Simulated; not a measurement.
# Cs2Co2Cl6, r2SCAN with spin-orbit coupling: a self-consistent calculation at fixed positions

Program: an electronic-structure code (development build), plane waves with its own PAW datasets. The cell matches entry 1539115 of the Crystallography Open Database, at 0.993 times its volume per atom.

## Input

Lengths are in Å, energies in eV and positions fractional. Keys for the starting density, mixing and convergence are left out.

```yaml
crystal:
  lattice:
    - [7.184438, 0.0, 0.0]
    - [-3.592219, 6.221907, 0.0]
    - [0.0, 0.0, 6.016876]
  atoms:
    - { symbol: Cs, position: [0.3333, 0.6667, 0.75] }
    - { symbol: Cs, position: [0.6666, 0.3333, 0.25] }
    - { symbol: Co, position: [0.0, 0.0, 0.0] }
    - { symbol: Co, position: [0.0, 0.0, 0.5] }
    - { symbol: Cl, position: [0.1545, 0.8455, 0.25] }
    - { symbol: Cl, position: [0.309, 0.1545, 0.75] }
    - { symbol: Cl, position: [0.1545, 0.309, 0.25] }
    - { symbol: Cl, position: [0.8455, 0.1545, 0.75] }
    - { symbol: Cl, position: [0.691, 0.8455, 0.25] }
    - { symbol: Cl, position: [0.8455, 0.691, 0.75] }
kpoints:
  mp_grid: { grid: [3, 3, 3], shift: [0.0, 0.0, 0.0] }
magnetization:
  noncollinear: true
  spin_orbit: true
scf:
  occupations: { method: fermi_dirac }
hamiltonian:
  pseudopotentials: { kind: paw_fr }
  xc: r2scan
basis:
  ecutwfc: 500
```

## Result

- Free energy: -28118.5842 eV per cell, -2811.8584 eV per atom (its zero depends on the PAW datasets)
- Energy extrapolated to zero smearing: -28118.4136 eV per cell
- Valence electrons: 94
- k-points at the start of the run: 8
- Spin: spinor wavefunctions, with every site's spin moment under 0.01 μB

Electrons near each atom are the smooth valence density's integral over a sphere (radii in Å: Cs 1.40, Co 1.39, Cl 1.28). The spheres may overlap, only waves up to 11 Å⁻¹ are summed, and the values aren't ionic charges.

| Atom | Electrons |
|---|---|
| Cs 1 | 6.69 |
| Cs 2 | 6.69 |
| Co 3 | 16.30 |
| Co 4 | 16.30 |
| Cl 5 | 6.24 |
| Cl 6 | 6.24 |
| Cl 7 | 6.24 |
| Cl 8 | 6.24 |
| Cl 9 | 6.24 |
| Cl 10 | 6.24 |

Long-wave Fourier components of the smooth valence density, as its integral over the cell times exp(-iG·r), in electrons:

| h k l | d, Å | Re | Im |
|---|---|---|---|
| 0 1 0 | 6.222 | 33.7 | 0.00 |
| 1 0 0 | 6.222 | 33.7 | 0.00 |
| 1 -1 0 | 6.222 | 33.7 | 0.00 |
| 0 1 1 | 4.325 | -1.52 | 0.00 |
| 0 1 -1 | 4.325 | 1.52 | 0.00 |
| 1 0 1 | 4.325 | 1.52 | 0.00 |
| 1 0 -1 | 4.325 | -1.52 | 0.00 |
| 1 -1 1 | 4.325 | -1.52 | 0.00 |
| 1 -1 -1 | 4.325 | 1.52 | 0.00 |
| 1 1 0 | 3.592 | 26.7 | 0.00 |
| 1 -2 0 | 3.592 | 26.7 | 0.00 |
| 2 -1 0 | 3.592 | 26.7 | 0.01 |
| 0 2 0 | 3.111 | 11.4 | 0.00 |
| 2 0 0 | 3.111 | 11.4 | 0.00 |

A later search on this cell and these settings reached a lower state, so the state above isn't the ground state.
